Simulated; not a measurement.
# Si2Fe4V2, a composed functional: a self-consistent calculation at fixed positions

Program: an electronic-structure code (development build), plane waves with its own PAW datasets. The cell is strained, with displaced atoms. It was generated, and needn't be a real material.

## Input

Lengths are in Å, energies in eV and positions fractional. Keys for the starting density, mixing and convergence are left out.

```yaml
crystal:
  lattice:
    - [-2.909509, 5.734214, 2.839515]
    - [2.957674, -0.009514, 2.90671]
    - [2.927716, 2.865988, 0.020444]
  atoms:
    - { symbol: Si, position: [0.3007, 0.772291, 0.439791] }
    - { symbol: Si, position: [0.738105, 0.214778, 0.544657] }
    - { symbol: Fe, position: [0.13661, 0.426638, 0.254847] }
    - { symbol: Fe, position: [0.621021, 0.880093, 0.265845] }
    - { symbol: Fe, position: [0.359693, 0.08857, 0.774879] }
    - { symbol: Fe, position: [0.879748, 0.628938, 0.707383] }
    - { symbol: V, position: [0.998519, 0.007831, 0.012022] }
    - { symbol: V, position: [0.510575, 0.500114, 0.978282] }
kpoints:
  mp_grid: { grid: [3, 5, 5], shift: [0.5, 0.5, 0.0] }
magnetization:
  spin_polarized: false
scf:
  occupations: { method: gaussian, width: 0.0119 }
  lower_state_search: "off"
hamiltonian:
  pseudopotentials: { kind: paw }
  xc: { exchange: r2scan, correlation: pbe }
basis:
  ecutwfc: 500
```

## Result

- Free energy: -25052.6185 eV per cell, -3131.5773 eV per atom (its zero depends on the PAW datasets)
- Energy extrapolated to zero smearing: -25052.6181 eV per cell
- Valence electrons: 98
- k-points at the start of the run: 38
- Spin: not polarised

Electrons near each atom are the smooth valence density's integral over a sphere (radii in Å: Si 1.40, Fe 1.40, V 1.40). The spheres may overlap, only waves up to 11 Å⁻¹ are summed, and the values aren't ionic charges.

| Atom | Electrons |
|---|---|
| Si 1 | 4.02 |
| Si 2 | 3.70 |
| Fe 3 | 16.03 |
| Fe 4 | 16.40 |
| Fe 5 | 16.28 |
| Fe 6 | 16.08 |
| V 7 | 12.45 |
| V 8 | 12.55 |

Long-wave Fourier components of the smooth valence density, as the integral over the cell of the density times exp(-iG·r), in electrons:

| h k l | d, Å | Re | Im |
|---|---|---|---|
| 1 0 0 | 6.633 | -0.87 | -1.28 |
| 0 1 1 | 3.536 | 4.66 | -2.20 |
| 0 1 0 | 3.499 | 0.49 | 5.08 |
| 1 0 1 | 3.464 | -3.04 | -3.79 |
| 1 -1 0 | 3.368 | 9.65 | 0.11 |
| 1 1 1 | 3.353 | 26.1 | -1.04 |
| 0 0 1 | 3.322 | 12.2 | -0.12 |
| 2 0 0 | 3.317 | 12.5 | -0.48 |
| 1 -1 -1 | 2.930 | -26.4 | -3.18 |
| 1 1 0 | 2.879 | -25.6 | 0.41 |
| 2 0 1 | 2.869 | -26.5 | -1.04 |
| 2 -1 0 | 2.672 | -0.47 | 2.04 |
| 1 0 -1 | 2.642 | -2.05 | -3.21 |
| 2 1 1 | 2.641 | 1.95 | -5.55 |

This state isn't known to be the ground state. Spin polarisation was switched off, and a magnetic state may lie much lower.
